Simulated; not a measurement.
# TbS2Rb, PBE: a self-consistent calculation at fixed positions

Program: an electronic-structure code (development build), plane waves with its own PAW datasets. The cell is strained, with displaced atoms. It was generated, and needn't be a real material.

## Input

Lengths are in Å, energies in eV and positions fractional. Keys for the starting density, mixing and convergence are left out.

```yaml
crystal:
  lattice:
    - [1.94621, 3.552197, 0.027284]
    - [-2.10195, 3.642114, 0.032881]
    - [-2.060495, 1.308922, 7.740143]
  atoms:
    - { symbol: Tb, position: [0.514716, 0.96631, 0.506881] }
    - { symbol: S, position: [0.182366, 0.556224, 0.701185] }
    - { symbol: S, position: [0.784806, 0.435862, 0.310162] }
    - { symbol: Rb, position: [0.041958, 0.980235, 0.001681] }
kpoints:
  mp_grid: { grid: [5, 5, 3], shift: [0.5, 0.5, 0.5] }
magnetization:
  spin_polarized: true
scf:
  occupations: { method: cold, width: 0.2992 }
hamiltonian:
  pseudopotentials: { kind: paw }
  xc: pbe
basis:
  ecutwfc: 420
```

## Result

- Free energy: -15022.4086 eV per cell, -3755.6021 eV per atom (its zero depends on the PAW datasets)
- Energy extrapolated to zero smearing: -15022.3921 eV per cell
- Valence electrons: 40
- k-points at the start of the run: 38
- Spin: collinear
- Total spin moment of the cell: about 6.0 μB

Electrons near each atom are the smooth valence density's integral over a sphere (radii in Å: Tb 1.40, S 1.32, Rb 1.40). The spheres may overlap, only waves up to 11 Å⁻¹ are summed, and the values aren't ionic charges. The spin moments are the program's own, from other spheres that don't overlap.

| Atom | Electrons | Spin moment, μB |
|---|---|---|
| Tb 1 | 16.68 | 5.84 |
| S 2 | 5.39 | 0.02 |
| S 3 | 5.35 | 0.02 |
| Rb 4 | 7.48 | 0.00 |

Long-wave Fourier components of the smooth valence density, as its integral over the cell times exp(-iG·r), in electrons:

| h k l | d, Å | Re | Im |
|---|---|---|---|
| 0 0 1 | 7.726 | -13.1 | 0.78 |
| 0 0 2 | 3.863 | 13.0 | -0.86 |
| 0 1 1 | 3.556 | -7.93 | -1.59 |
| 1 1 0 | 3.543 | -7.38 | -2.18 |
| 1 1 1 | 3.449 | 11.1 | -0.37 |
| 1 0 0 | 3.426 | -5.68 | 0.12 |
| 0 1 0 | 3.422 | 11.0 | 3.12 |
| 1 0 -1 | 3.311 | 10.6 | -2.68 |
| 0 1 2 | 3.068 | 21.3 | 1.65 |
| 1 1 -1 | 3.032 | 20.7 | 2.16 |
| 1 0 1 | 2.980 | 19.5 | -2.37 |
| 1 1 2 | 2.864 | -4.32 | -0.83 |
| 0 1 -1 | 2.826 | -3.65 | -2.08 |
| 1 0 -2 | 2.765 | -5.58 | -0.53 |

This state isn't known to be the ground state. An open f shell has many self-consistent states, and a run often ends in a higher one.
